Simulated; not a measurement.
# Sb2Pr2K2, PBE: a self-consistent calculation at fixed positions

Program: an electronic-structure code (development build), plane waves with its own PAW datasets. The cell is a known structure type with other elements put in, then strained and with its atoms displaced. It was generated, and needn't be a real material.

## Input

Lengths are in Å, energies in eV and positions fractional. Keys for the starting density, mixing and convergence are left out.

```yaml
crystal:
  lattice:
    - [4.984332, -0.024641, 0.051105]
    - [-0.024641, 5.378166, -0.0336]
    - [0.0815, -0.053584, 8.253805]
  atoms:
    - { symbol: Sb, position: [0.24289, 0.24395, 0.215094] }
    - { symbol: Sb, position: [0.761146, 0.726942, 0.78902] }
    - { symbol: Pr, position: [0.736525, 0.259151, 0.004652] }
    - { symbol: Pr, position: [0.257767, 0.770789, 0.987989] }
    - { symbol: K, position: [0.257017, 0.25743, 0.682111] }
    - { symbol: K, position: [0.755362, 0.744539, 0.332547] }
kpoints:
  mp_grid: { grid: [4, 4, 2], shift: [0.0, 0.0, 0.5] }
magnetization:
  spin_polarized: false
scf:
  occupations: { method: fermi_dirac }
  lower_state_search: "off"
hamiltonian:
  pseudopotentials: { kind: paw }
  xc: pbe
basis:
  ecutwfc: 420
```

## Result

- Free energy: -29915.3232 eV per cell, -4985.8872 eV per atom (its zero depends on the PAW datasets)
- Energy extrapolated to zero smearing: -29914.7997 eV per cell
- Valence electrons: 74
- k-points at the start of the run: 16
- Spin: not polarised

Electrons near each atom are the smooth valence density's integral over a sphere (radii in Å: Sb 1.40, Pr 1.40, K 1.40). The spheres may overlap, only waves up to 11 Å⁻¹ are summed, and the values aren't ionic charges.

| Atom | Electrons |
|---|---|
| Sb 1 | 13.24 |
| Sb 2 | 13.27 |
| Pr 3 | 10.52 |
| Pr 4 | 10.53 |
| K 5 | 7.85 |
| K 6 | 7.84 |

Long-wave Fourier components of the smooth valence density, as its integral over the cell times exp(-iG·r), in electrons:

| h k l | d, Å | Re | Im |
|---|---|---|---|
| 0 0 1 | 8.252 | 21.9 | 0.78 |
| 0 1 0 | 5.378 | -1.22 | -0.18 |
| 1 0 0 | 4.983 | 0.10 | -0.03 |
| 0 1 -1 | 4.532 | 12.4 | 1.71 |
| 0 1 1 | 4.480 | -11.2 | -2.42 |
| 1 0 1 | 4.304 | -10.6 | -0.43 |
| 1 0 -1 | 4.229 | 8.92 | -0.07 |
| 0 0 2 | 4.126 | -11.3 | 1.96 |
| 1 -1 0 | 3.672 | 18.2 | -4.14 |
| 1 1 0 | 3.638 | -18.3 | -2.17 |
| 1 -1 1 | 3.385 | -11.7 | -2.14 |
| 1 1 1 | 3.337 | 12.8 | -1.41 |
| 1 -1 -1 | 3.326 | -15.0 | -1.43 |
| 1 1 -1 | 3.322 | 13.6 | -1.66 |

This state isn't known to be the ground state.
